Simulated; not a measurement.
# BaSm2IrB5, a composed functional: a self-consistent calculation at fixed positions

Program: an electronic-structure code (development build), plane waves with its own PAW datasets. The cell is a known structure type with other elements put in, at an estimated volume. It was generated, and needn't be a real material.

## Input

Lengths are in Å, energies in eV and positions fractional. Keys for the starting density, mixing and convergence are left out.

```yaml
crystal:
  lattice:
    - [0.0, 5.831204, 0.0]
    - [3.777826, 0.0, 0.0]
    - [1.888913, 2.915602, -5.736912]
  atoms:
    - { symbol: Ba, position: [0.0, 0.0, 0.0] }
    - { symbol: Sm, position: [0.7025, 0.2025, 0.595] }
    - { symbol: Sm, position: [0.2975, 0.7975, 0.405] }
    - { symbol: Ir, position: [0.5, 0.5, 0.0] }
    - { symbol: B, position: [0.115, 0.354, 0.292] }
    - { symbol: B, position: [0.593, 0.354, 0.292] }
    - { symbol: B, position: [0.885, 0.646, 0.708] }
    - { symbol: B, position: [0.407, 0.646, 0.708] }
    - { symbol: B, position: [0.5, 0.0, 0.0] }
kpoints:
  mp_grid: { grid: [4, 5, 3], shift: [0.0, 0.5, 0.5] }
magnetization:
  spin_polarized: false
scf:
  occupations: { method: fermi_dirac }
  lower_state_search: "off"
hamiltonian:
  pseudopotentials: { kind: paw }
  xc: { exchange: b88, correlation: lda }
basis:
  ecutwfc: 420
```

## Result

- Free energy: -35576.4198 eV per cell, -3952.9355 eV per atom (its zero depends on the PAW datasets)
- Energy extrapolated to zero smearing: -35575.9326 eV per cell
- Valence electrons: 74
- k-points at the start of the run: 31
- Spin: not polarised

Electrons near each atom are the smooth valence density's integral over a sphere (radii in Å: Ba 1.40, Sm 1.40, Ir 1.40, B 1.15). The spheres may overlap, only waves up to 11 Å⁻¹ are summed, and the values aren't ionic charges.

| Atom | Electrons |
|---|---|
| Ba 1 | 7.58 |
| Sm 2 | 14.33 |
| Sm 3 | 14.33 |
| Ir 4 | 16.96 |
| B 5 | 2.85 |
| B 6 | 2.85 |
| B 7 | 2.85 |
| B 8 | 2.85 |
| B 9 | 3.71 |

Long-wave Fourier components of the smooth valence density, as its integral over the cell times exp(-iG·r), in electrons:

| h k l | d, Å | Re | Im |
|---|---|---|---|
| 0 0 1 | 5.737 | -0.35 | 0.00 |
| 1 0 0 | 5.198 | -17.5 | 0.00 |
| 1 0 1 | 5.198 | -17.5 | 0.00 |
| 0 1 0 | 3.588 | -3.48 | 0.00 |
| 0 1 1 | 3.588 | -3.48 | 0.00 |
| 1 0 2 | 3.198 | 6.51 | 0.00 |
| 1 0 -1 | 3.198 | 6.51 | 0.00 |
| 1 1 1 | 3.171 | -5.32 | 0.00 |
| 1 -1 0 | 3.171 | -5.32 | 0.00 |
| 2 0 1 | 2.916 | 25.7 | 0.00 |
| 0 0 2 | 2.869 | 15.6 | 0.00 |
| 1 1 0 | 2.775 | 24.1 | 0.00 |
| 1 1 2 | 2.775 | 24.1 | 0.00 |
| 1 -1 1 | 2.775 | 24.1 | 0.00 |

This state isn't known to be the ground state.
